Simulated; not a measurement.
# BaSm2CoO5, PBE: a self-consistent calculation at fixed positions

Program: an electronic-structure code (development build), plane waves with its own PAW datasets. The cell is strained, with displaced atoms. It was generated, and needn't be a real material.

## Input

Lengths are in Å, energies in eV and positions fractional. Keys for the starting density, mixing and convergence are left out.

```yaml
crystal:
  lattice:
    - [0.135627, 5.939597, 0.057974]
    - [3.819177, 0.087033, 0.010177]
    - [1.961681, 2.955847, -5.812989]
  atoms:
    - { symbol: Ba, position: [0.990388, 0.952791, 0.01091] }
    - { symbol: Sm, position: [0.726835, 0.174428, 0.555161] }
    - { symbol: Sm, position: [0.281562, 0.825584, 0.397941] }
    - { symbol: Co, position: [0.486447, 0.486087, 0.974099] }
    - { symbol: O, position: [0.519425, 0.985085, 0.999863] }
    - { symbol: O, position: [0.111799, 0.407734, 0.285812] }
    - { symbol: O, position: [0.604513, 0.346176, 0.270173] }
    - { symbol: O, position: [0.887428, 0.605792, 0.707288] }
    - { symbol: O, position: [0.41293, 0.620791, 0.676827] }
kpoints:
  mp_grid: { grid: [4, 5, 3], shift: [0.5, 0.5, 0.0] }
magnetization:
  spin_polarized: true
scf:
  occupations: { method: gaussian, width: 0.19 }
hamiltonian:
  pseudopotentials: { kind: paw }
  xc: pbe
basis:
  ecutwfc: 420
```

## Result

- Free energy: -30410.8493 eV per cell, -3378.9833 eV per atom (its zero depends on the PAW datasets)
- Energy extrapolated to zero smearing: -30410.7053 eV per cell
- Valence electrons: 89
- k-points at the start of the run: 30
- Spin: collinear
- Total spin moment of the cell: about 7.6 μB

Electrons near each atom are the smooth valence density's integral over a sphere (radii in Å: Ba 1.40, Sm 1.40, Co 1.39, O 0.95). The spheres may overlap, only waves up to 11 Å⁻¹ are summed, and the values aren't ionic charges. The spin moments are the program's own, from other spheres that don't overlap.

| Atom | Electrons | Spin moment, μB |
|---|---|---|
| Ba 1 | 7.38 | 0.01 |
| Sm 2 | 13.83 | 5.00 |
| Sm 3 | 13.83 | 4.99 |
| Co 4 | 16.71 | -2.12 |
| O 5 | 5.69 | -0.18 |
| O 6 | 5.68 | -0.10 |
| O 7 | 5.62 | -0.10 |
| O 8 | 5.61 | -0.14 |
| O 9 | 5.62 | -0.14 |

Long-wave Fourier components of the smooth valence density, as its integral over the cell times exp(-iG·r), in electrons:

| h k l | d, Å | Re | Im |
|---|---|---|---|
| 0 0 1 | 5.846 | -0.86 | -1.98 |
| 1 0 0 | 5.334 | -18.9 | 0.48 |
| 1 0 1 | 5.251 | -21.8 | -3.25 |
| 0 1 0 | 3.633 | -9.47 | 0.31 |
| 0 1 1 | 3.623 | -12.2 | -3.15 |
| 1 0 -1 | 3.287 | -0.74 | 0.60 |
| 1 1 1 | 3.278 | -4.47 | 3.15 |
| 1 0 2 | 3.229 | 0.49 | -0.49 |
| 1 -1 0 | 3.145 | -6.96 | 0.28 |
| 2 0 1 | 2.967 | 18.3 | 4.03 |
| 0 0 2 | 2.923 | 13.4 | 3.44 |
| 1 1 0 | 2.878 | 23.7 | 3.76 |
| 1 1 2 | 2.842 | 24.1 | 7.67 |
| 1 -1 -1 | 2.777 | 26.1 | -7.02 |

This state isn't known to be the ground state. An open f shell has many self-consistent states, and a run often ends in a higher one.
